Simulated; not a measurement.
# Sn2LiPd2YbNi2, a composed functional: a self-consistent calculation at fixed positions

Program: an electronic-structure code (development build), plane waves with its own PAW datasets. The cell is a stack of two films. It was generated, and needn't be a real material.

## Input

Lengths are in Å, energies in eV and positions fractional. Keys for the starting density, mixing and convergence are left out.

```yaml
crystal:
  lattice:
    - [4.547887, 0.082771, -0.00996]
    - [2.345625, 3.966435, 0.022827]
    - [-0.018719, 0.060347, 8.608198]
  atoms:
    - { symbol: Sn, position: [0.084317, 0.997553, 0.161981] }
    - { symbol: Li, position: [0.679544, 0.693316, 0.342046] }
    - { symbol: Pd, position: [0.342298, 0.3807, 0.288353] }
    - { symbol: Pd, position: [0.713249, 0.619109, 0.05257] }
    - { symbol: Sn, position: [0.453478, 0.379477, 0.896575] }
    - { symbol: Yb, position: [0.763477, 0.752836, 0.675411] }
    - { symbol: Ni, position: [0.425799, 0.398696, 0.573304] }
    - { symbol: Ni, position: [0.115653, 0.110847, 0.803592] }
kpoints:
  mp_grid: { grid: [5, 5, 2], shift: [0.0, 0.0, 0.0] }
magnetization:
  spin_polarized: false
scf:
  occupations: { method: cold, width: 0.0433 }
  lower_state_search: standard
hamiltonian:
  pseudopotentials: { kind: paw }
  xc: { exchange: r2scan, correlation: pbesol }
basis:
  ecutwfc: 500
```

## Result

- Free energy: -51805.9234 eV per cell, -6475.7404 eV per atom (its zero depends on the PAW datasets)
- Energy extrapolated to zero smearing: -51805.9234 eV per cell
- Valence electrons: 127
- k-points at the start of the run: 26
- Spin: not polarised

Electrons near each atom are the smooth valence density's integral over a sphere (radii in Å: Sn 1.40, Li 1.40, Pd 1.40, Yb 1.40, Ni 1.38). The spheres may overlap, only waves up to 11 Å⁻¹ are summed, and the values aren't ionic charges.

| Atom | Electrons |
|---|---|
| Sn 1 | 12.29 |
| Li 2 | 2.83 |
| Pd 3 | 17.32 |
| Pd 4 | 17.50 |
| Sn 5 | 12.41 |
| Yb 6 | 22.14 |
| Ni 7 | 17.46 |
| Ni 8 | 17.53 |

Long-wave Fourier components of the smooth valence density, as its integral over the cell times exp(-iG·r), in electrons:

| h k l | d, Å | Re | Im |
|---|---|---|---|
| 0 0 1 | 8.607 | 7.52 | 16.8 |
| 0 0 2 | 4.304 | -18.6 | -17.7 |
| 1 1 0 | 3.997 | -6.73 | 4.28 |
| 0 1 0 | 3.923 | -18.6 | -4.79 |
| 1 0 0 | 3.872 | -13.2 | -2.34 |
| 1 1 1 | 3.629 | 11.1 | -36.5 |
| 1 1 -1 | 3.621 | 0.82 | -17.0 |
| 0 1 1 | 3.589 | 3.74 | 8.00 |
| 0 1 -1 | 3.551 | 10.6 | -5.56 |
| 1 0 -1 | 3.546 | 22.2 | 1.45 |
| 1 0 1 | 3.517 | -0.05 | 6.19 |
| 1 1 2 | 2.933 | 6.41 | 11.4 |
| 1 1 -2 | 2.924 | 8.57 | -5.46 |
| 0 1 2 | 2.920 | 5.45 | 6.00 |

This state isn't known to be the ground state.
